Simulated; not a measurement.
# Os4I8, r2SCAN: a self-consistent calculation at fixed positions

Program: an electronic-structure code (development build), plane waves with its own PAW datasets. The cell is a known structure type with other elements put in, at an estimated volume. It was generated, and needn't be a real material.

## Input

Lengths are in Å, energies in eV and positions fractional. Keys for the starting density, mixing and convergence are left out.

```yaml
crystal:
  lattice:
    - [6.97545, 0.0, 0.0]
    - [0.0, 6.97545, 0.0]
    - [0.0, 0.0, 6.97545]
  atoms:
    - { symbol: Os, position: [0.0, 0.0, 0.0] }
    - { symbol: Os, position: [0.5, 0.0, 0.5] }
    - { symbol: Os, position: [0.5, 0.5, 0.0] }
    - { symbol: Os, position: [0.0, 0.5, 0.5] }
    - { symbol: I, position: [0.382, 0.382, 0.382] }
    - { symbol: I, position: [0.118, 0.618, 0.882] }
    - { symbol: I, position: [0.882, 0.118, 0.618] }
    - { symbol: I, position: [0.618, 0.882, 0.118] }
    - { symbol: I, position: [0.618, 0.618, 0.618] }
    - { symbol: I, position: [0.882, 0.382, 0.118] }
    - { symbol: I, position: [0.118, 0.882, 0.382] }
    - { symbol: I, position: [0.382, 0.118, 0.882] }
kpoints:
  mp_grid: { grid: [3, 3, 3], shift: [0.0, 0.0, 0.0] }
magnetization:
  spin_polarized: false
scf:
  occupations: { method: fermi_dirac }
  lower_state_search: "off"
hamiltonian:
  pseudopotentials: { kind: paw }
  xc: r2scan
basis:
  ecutwfc: 500
```

## Result

- Free energy: -105800.6604 eV per cell, -8816.7217 eV per atom (its zero depends on the PAW datasets)
- Energy extrapolated to zero smearing: -105800.5113 eV per cell
- Valence electrons: 200
- k-points at the start of the run: 4
- Spin: not polarised

Electrons near each atom are the smooth valence density's integral over a sphere (radii in Å: Os 1.40, I 1.40). The spheres may overlap, only waves up to 11 Å⁻¹ are summed, and the values aren't ionic charges.

| Atom | Electrons |
|---|---|
| Os 1 | 14.47 |
| Os 2 | 14.47 |
| Os 3 | 14.47 |
| Os 4 | 14.47 |
| I 5 | 15.08 |
| I 6 | 15.08 |
| I 7 | 15.08 |
| I 8 | 15.08 |
| I 9 | 15.08 |
| I 10 | 15.08 |
| I 11 | 15.08 |
| I 12 | 15.08 |

Long-wave Fourier components of the smooth valence density, as the integral over the cell of the density times exp(-iG·r), in electrons:

| h k l | d, Å | Re | Im |
|---|---|---|---|
| 1 1 1 | 4.027 | 6.39 | 0.00 |
| 1 1 -1 | 4.027 | 6.39 | 0.00 |
| 1 -1 1 | 4.027 | 6.39 | 0.00 |
| 1 -1 -1 | 4.027 | 6.39 | 0.00 |
| 0 0 2 | 3.488 | 49.4 | 0.00 |
| 0 2 0 | 3.488 | 49.4 | 0.00 |
| 2 0 0 | 3.488 | 49.4 | 0.00 |
| 0 2 1 | 3.119 | 55.8 | 0.00 |
| 0 2 -1 | 3.119 | -55.8 | 0.00 |
| 1 0 2 | 3.119 | 55.8 | 0.00 |
| 1 0 -2 | 3.119 | -55.8 | 0.00 |
| 2 1 0 | 3.119 | 55.8 | 0.00 |
| 2 -1 0 | 3.119 | -55.8 | 0.00 |
| 1 1 2 | 2.848 | -38.1 | 0.00 |

This state isn't known to be the ground state.
